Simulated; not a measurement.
# S, r2SCAN: a self-consistent calculation at fixed positions

Program: an electronic-structure code (development build), plane waves with its own PAW datasets. The cell is a known structure type with other elements put in, at an estimated volume. It was generated, and needn't be a real material.

## Input

Lengths are in Å, energies in eV and positions fractional. Keys for the starting density, mixing and convergence are left out.

```yaml
crystal:
  lattice:
    - [0.0, 2.203111, 2.203111]
    - [2.203111, 0.0, 2.203111]
    - [2.203111, 2.203111, 0.0]
  atoms:
    - { symbol: S, position: [0.0, 0.0, 0.0] }
kpoints:
  mp_grid: { grid: [7, 7, 7], shift: [0.0, 0.0, 0.0] }
magnetization:
  spin_polarized: false
scf:
  occupations: { method: fermi_dirac }
  lower_state_search: "off"
hamiltonian:
  pseudopotentials: { kind: paw }
  xc: r2scan
basis:
  ecutwfc: 500
```

## Result

- Free energy: -904.1095 eV per cell, -904.1095 eV per atom (its zero depends on the PAW datasets)
- Energy extrapolated to zero smearing: -904.0839 eV per cell
- Valence electrons: 6
- k-points at the start of the run: 20
- Spin: not polarised

Electrons near each atom are the smooth valence density's integral over a sphere (radii in Å: S 1.32). The spheres may overlap, only waves up to 11 Å⁻¹ are summed, and the values aren't ionic charges.

| Atom | Electrons |
|---|---|
| S 1 | 4.75 |

Long-wave Fourier components of the smooth valence density, as its integral over the cell times exp(-iG·r), in electrons:

| h k l | d, Å | Re | Im |
|---|---|---|---|
| 0 0 1 | 2.544 | 1.72 | 0.00 |
| 0 1 0 | 2.544 | 1.72 | 0.00 |
| 1 0 0 | 2.544 | 1.72 | 0.00 |
| 1 1 1 | 2.544 | 1.72 | 0.00 |
| 0 1 1 | 2.203 | 1.12 | 0.00 |
| 1 0 1 | 2.203 | 1.12 | 0.00 |
| 1 1 0 | 2.203 | 1.12 | 0.00 |
| 0 1 -1 | 1.558 | 0.09 | 0.00 |
| 1 0 -1 | 1.558 | 0.09 | 0.00 |
| 1 1 2 | 1.558 | 0.09 | 0.00 |
| 1 2 1 | 1.558 | 0.09 | 0.00 |
| 1 -1 0 | 1.558 | 0.09 | 0.00 |
| 2 1 1 | 1.558 | 0.09 | 0.00 |
| 0 1 2 | 1.329 | -0.13 | 0.00 |

This state isn't known to be the ground state.
